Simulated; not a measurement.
# F4O5K2, PBE: a self-consistent calculation at fixed positions

Program: an electronic-structure code (development build), plane waves with its own PAW datasets. The cell is a crystal's, with a point defect. It was generated, and needn't be a real material.

## Input

Lengths are in Å, energies in eV and positions fractional. Keys for the starting density, mixing and convergence are left out.

```yaml
crystal:
  lattice:
    - [2.504171, -5.391205, -3.343263]
    - [-0.005544, 2.057585, -3.338064]
    - [6.35783, -0.041029, -0.014904]
  atoms:
    - { symbol: F, position: [0.14872, 0.530235, 0.03827] }
    - { symbol: F, position: [0.647975, 0.00061, 0.060177] }
    - { symbol: F, position: [0.353833, 0.009193, 0.961719] }
    - { symbol: F, position: [0.856494, 0.503662, 0.923571] }
    - { symbol: O, position: [0.419251, 0.506187, 0.316355] }
    - { symbol: O, position: [0.114675, 0.98099, 0.733809] }
    - { symbol: O, position: [0.608907, 0.499391, 0.671973] }
    - { symbol: K, position: [0.018966, 0.522289, 0.464248] }
    - { symbol: K, position: [0.494045, 0.984986, 0.516793] }
    - { symbol: O, position: [0.993483, 0.98582, 0.004291] }
    - { symbol: O, position: [0.496274, 0.540251, 0.003647] }
kpoints:
  mp_grid: { grid: [3, 5, 3], shift: [0.0, 0.0, 0.5] }
magnetization:
  spin_polarized: false
scf:
  occupations: { method: fermi_dirac }
  lower_state_search: "off"
hamiltonian:
  pseudopotentials: { kind: paw }
  xc: pbe
basis:
  ecutwfc: 420
```

## Result

- Free energy: -9119.0892 eV per cell, -829.0081 eV per atom (its zero depends on the PAW datasets)
- Energy extrapolated to zero smearing: -9118.8469 eV per cell
- Valence electrons: 76
- k-points at the start of the run: 23
- Spin: not polarised

Electrons near each atom are the smooth valence density's integral over a sphere (radii in Å: F 0.96, O 0.95, K 1.40). The spheres may overlap, only waves up to 11 Å⁻¹ are summed, and the values aren't ionic charges.

| Atom | Electrons |
|---|---|
| F 1 | 6.45 |
| F 2 | 6.41 |
| F 3 | 6.43 |
| F 4 | 6.43 |
| O 5 | 5.27 |
| O 6 | 5.31 |
| O 7 | 5.26 |
| K 8 | 7.88 |
| K 9 | 7.99 |
| O 10 | 5.11 |
| O 11 | 4.99 |

Long-wave Fourier components of the smooth valence density, as its integral over the cell times exp(-iG·r), in electrons:

| h k l | d, Å | Re | Im |
|---|---|---|---|
| 1 0 0 | 6.327 | -5.19 | -4.04 |
| 0 0 1 | 5.898 | 15.6 | 4.86 |
| 1 0 1 | 5.446 | 1.13 | 4.08 |
| 0 1 0 | 3.921 | -4.93 | 4.70 |
| 1 0 -1 | 3.682 | 5.63 | -3.35 |
| 2 0 1 | 3.359 | -4.77 | 0.73 |
| 1 1 0 | 3.338 | -4.08 | -2.12 |
| 1 -1 0 | 3.328 | -6.24 | -3.58 |
| 0 1 -1 | 3.271 | 3.86 | -3.45 |
| 0 1 1 | 3.260 | 3.97 | 5.22 |
| 1 -1 1 | 3.183 | 15.9 | 3.76 |
| 1 1 1 | 3.181 | 16.0 | 3.59 |
| 2 0 0 | 3.163 | 16.8 | -5.18 |
| 1 0 2 | 3.163 | 3.47 | 4.52 |

This state isn't known to be the ground state.
